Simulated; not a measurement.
# Mg2Si2Ce, a composed functional: a self-consistent calculation at fixed positions

Program: an electronic-structure code (development build), plane waves with its own PAW datasets. The cell is strained, with displaced atoms. It was generated, and needn't be a real material.

## Input

Lengths are in Å, energies in eV and positions fractional. Keys for the starting density, mixing and convergence are left out.

```yaml
crystal:
  lattice:
    - [4.334593, 0.062198, 0.007279]
    - [0.062198, 4.274646, 0.023542]
    - [0.009874, 0.031935, 5.859146]
  atoms:
    - { symbol: Mg, position: [0.023891, 0.487586, 0.487] }
    - { symbol: Mg, position: [0.522544, 0.998537, 0.481429] }
    - { symbol: Si, position: [0.487323, 0.514084, 0.245345] }
    - { symbol: Si, position: [0.47092, 0.49256, 0.764743] }
    - { symbol: Ce, position: [0.002848, 0.991841, 0.993055] }
kpoints:
  mp_grid: { grid: [3, 3, 2], shift: [0, 0, 0] }
magnetization:
  spin_polarized: false
scf:
  occupations: { method: fermi_dirac }
hamiltonian:
  pseudopotentials: { kind: paw }
  xc: { preset: r2scan0, exx: 0.34 }
basis:
  ecutwfc: 500
```

## Result

The hybrid ran on the mesh above. Its free energy and density were then corrected to a 4×4×3 mesh, by adding the change that an r2SCAN run showed between the two meshes.

- Free energy: -11718.3382 eV per cell, -2343.6676 eV per atom (its zero depends on the PAW datasets)
- Valence electrons: 40
- k-points at the start of the run: 10
- Spin: not polarised

Electrons near each atom are the smooth valence density's integral over a sphere (radii in Å: Mg 1.40, Si 1.40, Ce 1.40). The spheres may overlap, only waves up to 11 Å⁻¹ are summed, and the values aren't ionic charges.

| Atom | Electrons |
|---|---|
| Mg 1 | 9.15 |
| Mg 2 | 9.15 |
| Si 3 | 3.33 |
| Si 4 | 3.21 |
| Ce 5 | 9.09 |

Long-wave Fourier components of the smooth valence density, as its integral over the cell times exp(-iG·r), in electrons:

| h k l | d, Å | Re | Im |
|---|---|---|---|
| 0 0 1 | 5.859 | -8.39 | -1.39 |
| 1 0 0 | 4.333 | 2.72 | -0.83 |
| 0 1 0 | 4.273 | 2.71 | -0.08 |
| 1 0 1 | 3.489 | 5.57 | 0.50 |
| 1 0 -1 | 3.479 | 5.13 | -0.61 |
| 0 1 1 | 3.470 | 5.51 | 0.81 |
| 0 1 -1 | 3.435 | 5.08 | 0.81 |
| 1 1 0 | 3.087 | -7.36 | 1.90 |
| 1 -1 0 | 3.000 | -7.56 | 2.70 |
| 0 0 2 | 2.929 | 15.8 | 3.32 |
| 1 1 1 | 2.743 | 17.2 | 0.20 |
| 1 1 -1 | 2.720 | 17.1 | -2.71 |
| 1 -1 -1 | 2.676 | 16.3 | -4.21 |
| 1 -1 1 | 2.664 | 16.8 | -1.34 |

This state isn't known to be the ground state.
